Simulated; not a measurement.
# As, r2SCAN: a self-consistent calculation at fixed positions

Program: an electronic-structure code (development build), plane waves with its own PAW datasets. The system is an isolated atom, molecule or cluster in a periodic box.

## Input

Lengths are in Å, energies in eV and positions fractional. Keys for the starting density, mixing and convergence are left out.

```yaml
crystal:
  lattice:
    - [10.512879, 0.0, 0.0]
    - [0.0, 10.512879, 0.0]
    - [0.0, 0.0, 10.512879]
  atoms:
    - { symbol: As, position: [0.5, 0.5, 0.5], spin: 3.0 }
kpoints:
  mp_grid: { grid: [1, 1, 1], shift: [0.0, 0.0, 0.0] }
magnetization:
  spin_polarized: true
scf:
  occupations: { method: gaussian, width: 0.0264 }
hamiltonian:
  pseudopotentials: { kind: paw }
  xc: r2scan
basis:
  ecutwfc: 500
```

## Result

- Free energy: -4861.7103 eV per cell, -4861.7103 eV per atom (its zero depends on the PAW datasets)
- Energy extrapolated to zero smearing: -4861.7103 eV per cell
- Valence electrons: 15
- k-points at the start of the run: 1
- Spin: collinear
- Total spin moment of the cell: about 3.0 μB

Electrons near each atom are the smooth valence density's integral over a sphere (radii in Å: As 1.40). The spheres may overlap, only waves up to 11 Å⁻¹ are summed, and the values aren't ionic charges. The spin moments are the program's own, from other spheres that don't overlap.

| Atom | Electrons | Spin moment, μB |
|---|---|---|
| As 1 | 13.48 | 3.00 |

Long-wave Fourier components of the smooth valence density, as its integral over the cell times exp(-iG·r), in electrons:

| h k l | d, Å | Re | Im |
|---|---|---|---|
| 0 0 1 | 10.513 | -14.4 | 0.00 |
| 0 1 0 | 10.513 | -14.4 | 0.00 |
| 1 0 0 | 10.513 | -14.4 | 0.00 |
| 0 1 1 | 7.434 | 13.8 | 0.00 |
| 0 1 -1 | 7.434 | 13.8 | 0.00 |
| 1 0 1 | 7.434 | 13.8 | 0.00 |
| 1 0 -1 | 7.434 | 13.8 | 0.00 |
| 1 1 0 | 7.434 | 13.8 | 0.00 |
| 1 -1 0 | 7.434 | 13.8 | 0.00 |
| 1 1 1 | 6.070 | -13.3 | 0.00 |
| 1 1 -1 | 6.070 | -13.3 | 0.00 |
| 1 -1 1 | 6.070 | -13.3 | 0.00 |
| 1 -1 -1 | 6.070 | -13.3 | 0.00 |
| 0 0 2 | 5.256 | 12.8 | 0.00 |

This state isn't known to be the ground state.
